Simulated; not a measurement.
# PtF6Zn, PBE with spin-orbit coupling: a self-consistent calculation at fixed positions

Program: an electronic-structure code (development build), plane waves with its own PAW datasets. The cell matches entry 1536605 of the Crystallography Open Database, at 1.045 times its volume per atom.

## Input

Lengths are in Å, energies in eV and positions fractional. Keys for the starting density, mixing and convergence are left out.

```yaml
crystal:
  lattice:
    - [2.526613, 4.376216, 0.0]
    - [-2.526613, 4.376216, 0.0]
    - [0.0, -2.917477, 4.674407]
  atoms:
    - { symbol: Pt, position: [0.0, 0.0, 0.0] }
    - { symbol: F, position: [0.234, 0.644, 0.745] }
    - { symbol: F, position: [0.867, 0.234, 0.745] }
    - { symbol: F, position: [0.644, 0.867, 0.745] }
    - { symbol: F, position: [0.766, 0.356, 0.255] }
    - { symbol: F, position: [0.133, 0.766, 0.255] }
    - { symbol: F, position: [0.356, 0.133, 0.255] }
    - { symbol: Zn, position: [0.5, 0.5, 0.5] }
kpoints:
  mp_grid: { grid: [4, 4, 4], shift: [0.0, 0.0, 0.5] }
magnetization:
  noncollinear: true
  spin_orbit: true
scf:
  occupations: { method: fermi_dirac, width: 0.0222 }
hamiltonian:
  pseudopotentials: { kind: paw_fr }
  xc: pbe
basis:
  ecutwfc: 420
```

## Result

- Free energy: -20723.8848 eV per cell, -2590.4856 eV per atom (its zero depends on the PAW datasets)
- Energy extrapolated to zero smearing: -20723.8848 eV per cell
- Valence electrons: 72
- k-points at the start of the run: 64 (the crystal's symmetry wasn't imposed)
- Spin: spinor wavefunctions, with every site's spin moment under 0.01 μB

Electrons near each atom are the smooth valence density's integral over a sphere (radii in Å: Pt 1.40, F 0.96, Zn 1.40). The spheres may overlap, only waves up to 11 Å⁻¹ are summed, and the values aren't ionic charges.

| Atom | Electrons |
|---|---|
| Pt 1 | 17.71 |
| F 2 | 6.75 |
| F 3 | 6.75 |
| F 4 | 6.75 |
| F 5 | 6.75 |
| F 6 | 6.75 |
| F 7 | 6.75 |
| Zn 8 | 11.73 |

Long-wave Fourier components of the smooth valence density, as its integral over the cell times exp(-iG·r), in electrons:

| h k l | d, Å | Re | Im |
|---|---|---|---|
| 0 0 1 | 4.674 | 2.87 | 0.00 |
| 0 1 0 | 4.178 | 5.56 | 0.00 |
| 1 0 0 | 4.178 | 5.56 | 0.00 |
| 1 1 -1 | 4.178 | 5.56 | 0.00 |
| 0 1 -1 | 3.712 | 27.7 | 0.00 |
| 1 0 -1 | 3.712 | 27.7 | 0.00 |
| 1 1 0 | 3.712 | 27.7 | 0.00 |
| 0 1 1 | 2.736 | 12.1 | 0.00 |
| 1 0 1 | 2.736 | 12.1 | 0.00 |
| 1 1 -2 | 2.736 | 12.1 | 0.00 |
| 1 -1 0 | 2.527 | 3.34 | 0.00 |
| 1 2 -1 | 2.527 | 3.34 | 0.00 |
| 2 1 -1 | 2.527 | 3.34 | 0.00 |
| 0 1 -2 | 2.361 | -0.79 | 0.00 |

This state isn't known to be the ground state.
